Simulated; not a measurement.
# SeCd, PBE: a self-consistent calculation at fixed positions

Program: an electronic-structure code (development build), plane waves with its own PAW datasets. The cell is a known structure type with other elements put in, at an estimated volume. It was generated, and needn't be a real material.

## Input

Lengths are in Å, energies in eV and positions fractional. Keys for the starting density, mixing and convergence are left out.

```yaml
crystal:
  lattice:
    - [0.0, 2.791533, 2.791533]
    - [2.791533, 0.0, 2.791533]
    - [2.791533, 2.791533, 0.0]
  atoms:
    - { symbol: Se, position: [0.0, 0.0, 0.0] }
    - { symbol: Cd, position: [0.5, 0.5, 0.5] }
kpoints:
  mp_grid: { grid: [6, 6, 6], shift: [0.0, 0.0, 0.0] }
magnetization:
  spin_polarized: false
scf:
  occupations: { method: fermi_dirac }
  lower_state_search: "off"
hamiltonian:
  pseudopotentials: { kind: paw }
  xc: pbe
basis:
  ecutwfc: 420
```

## Result

- Free energy: -13724.4409 eV per cell, -6862.2204 eV per atom (its zero depends on the PAW datasets)
- Energy extrapolated to zero smearing: -13724.4355 eV per cell
- Valence electrons: 36
- k-points at the start of the run: 16
- Spin: not polarised

Electrons near each atom are the smooth valence density's integral over a sphere (radii in Å: Se 1.40, Cd 1.40). The spheres may overlap, only waves up to 11 Å⁻¹ are summed, and the values aren't ionic charges.

| Atom | Electrons |
|---|---|
| Se 1 | 15.05 |
| Cd 2 | 18.65 |

Long-wave Fourier components of the smooth valence density, as its integral over the cell times exp(-iG·r), in electrons:

| h k l | d, Å | Re | Im |
|---|---|---|---|
| 0 0 1 | 3.223 | -2.64 | 0.00 |
| 0 1 0 | 3.223 | -2.64 | 0.00 |
| 1 0 0 | 3.223 | -2.64 | 0.00 |
| 1 1 1 | 3.223 | -2.64 | 0.00 |
| 0 1 1 | 2.792 | 23.1 | 0.00 |
| 1 0 1 | 2.792 | 23.1 | 0.00 |
| 1 1 0 | 2.792 | 23.1 | 0.00 |
| 0 1 -1 | 1.974 | 16.8 | 0.00 |
| 1 0 -1 | 1.974 | 16.8 | 0.00 |
| 1 1 2 | 1.974 | 16.8 | 0.00 |
| 1 -1 0 | 1.974 | 16.8 | 0.00 |
| 1 2 1 | 1.974 | 16.8 | 0.00 |
| 2 1 1 | 1.974 | 16.8 | 0.00 |
| 0 1 2 | 1.683 | -0.84 | 0.00 |

This state isn't known to be the ground state.
